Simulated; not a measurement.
# Ni4YBi, r2SCAN +U with spin-orbit coupling: a self-consistent calculation at fixed positions

Program: an electronic-structure code (development build), plane waves with its own PAW datasets. The cell is a known structure type with other elements put in, at an estimated volume. It was generated, and needn't be a real material.

## Input

Lengths are in Å, energies in eV and positions fractional. Keys for the starting density, mixing and convergence are left out.

```yaml
crystal:
  lattice:
    - [0.0, 3.648217, 3.648217]
    - [3.648217, 0.0, 3.648217]
    - [3.648217, 3.648217, 0.0]
  atoms:
    - { symbol: Ni, position: [0.62567, 0.62567, 0.62567], spin: 2, spin_axis: [0.70711, 0.70711, 0.0] }
    - { symbol: Ni, position: [0.12299, 0.62567, 0.62567], spin: 2, spin_axis: [0.70711, 0.70711, 0.0] }
    - { symbol: Ni, position: [0.62567, 0.62567, 0.12299], spin: 2, spin_axis: [0.70711, 0.70711, 0.0] }
    - { symbol: Ni, position: [0.62567, 0.12299, 0.62567], spin: 2, spin_axis: [0.70711, 0.70711, 0.0] }
    - { symbol: "Y", position: [0.25, 0.25, 0.25] }
    - { symbol: Bi, position: [0.0, 0.0, 0.0] }
kpoints:
  mp_grid: { grid: [4, 4, 4], shift: [0.0, 0.0, 0.0] }
magnetization:
  noncollinear: true
  spin_orbit: true
scf:
  occupations: { method: gaussian, width: 0.0148 }
hamiltonian:
  pseudopotentials: { kind: paw_fr }
  xc: r2scan
  hubbard:
    projectors: all-electron-ortho-atomic
    sites: [{ species: Ni, l: d, u_eff: 4.86 }]
basis:
  ecutwfc: 500
```

## Result

- Free energy: -39601.4412 eV per cell, -6600.2402 eV per atom (its zero depends on the PAW datasets)
- Energy extrapolated to zero smearing: -39601.4412 eV per cell
- Valence electrons: 98
- k-points at the start of the run: 26
- Spin: spinor wavefunctions
- Total spin moment of the cell: about (2.3, 2.3, 0.0) μB

Electrons near each atom are the smooth valence density's integral over a sphere (radii in Å: Ni 1.38, Y 1.40, Bi 1.40). The spheres may overlap, only waves up to 11 Å⁻¹ are summed, and the values aren't ionic charges. The spin moments are the program's own, under a smooth weight round each atom that overlaps its neighbours', so an atom can show some of a neighbour's spin and they needn't add up to the total.

| Atom | Electrons | Spin moment (x, y, z), μB |
|---|---|---|
| Ni 1 | 17.64 | 0.59, 0.59, 0.00 |
| Ni 2 | 17.63 | 0.59, 0.59, 0.00 |
| Ni 3 | 17.64 | 0.59, 0.59, 0.00 |
| Ni 4 | 17.63 | 0.59, 0.59, 0.00 |
| Y 5 | 8.93 | -0.06, -0.06, 0.00 |
| Bi 6 | 13.06 | 0.00, 0.00, 0.00 |

Eigenvalues of the Hubbard occupation matrices (spin and orbital together):

- Ni 1 3d: 0.13 0.94 0.95 0.96 0.96 0.97 0.97 0.97 0.97 0.98
- Ni 2 3d: 0.13 0.94 0.94 0.96 0.96 0.97 0.97 0.97 0.97 0.98
- Ni 3 3d: 0.13 0.94 0.95 0.96 0.96 0.97 0.97 0.97 0.97 0.98
- Ni 4 3d: 0.13 0.94 0.94 0.96 0.96 0.97 0.97 0.97 0.97 0.98

Long-wave Fourier components of the smooth valence density, as its integral over the cell times exp(-iG·r), in electrons:

| h k l | d, Å | Re | Im |
|---|---|---|---|
| 0 0 1 | 4.213 | -11.1 | 15.0 |
| 0 1 0 | 4.213 | -11.1 | 15.0 |
| 1 0 0 | 4.213 | -11.1 | 15.0 |
| 1 1 1 | 4.213 | -11.1 | -15.0 |
| 0 1 1 | 3.648 | 2.66 | 0.00 |
| 1 0 1 | 3.648 | 2.66 | 0.00 |
| 1 1 0 | 3.648 | 2.66 | 0.00 |
| 0 1 -1 | 2.580 | 10.8 | 0.00 |
| 1 0 -1 | 2.580 | 10.8 | 0.00 |
| 1 1 2 | 2.580 | 10.8 | 0.00 |
| 1 2 1 | 2.580 | 10.8 | 0.00 |
| 1 -1 0 | 2.580 | 10.8 | 0.00 |
| 2 1 1 | 2.580 | 10.8 | 0.00 |
| 0 1 2 | 2.200 | 21.3 | 19.3 |

This state isn't known to be the ground state.
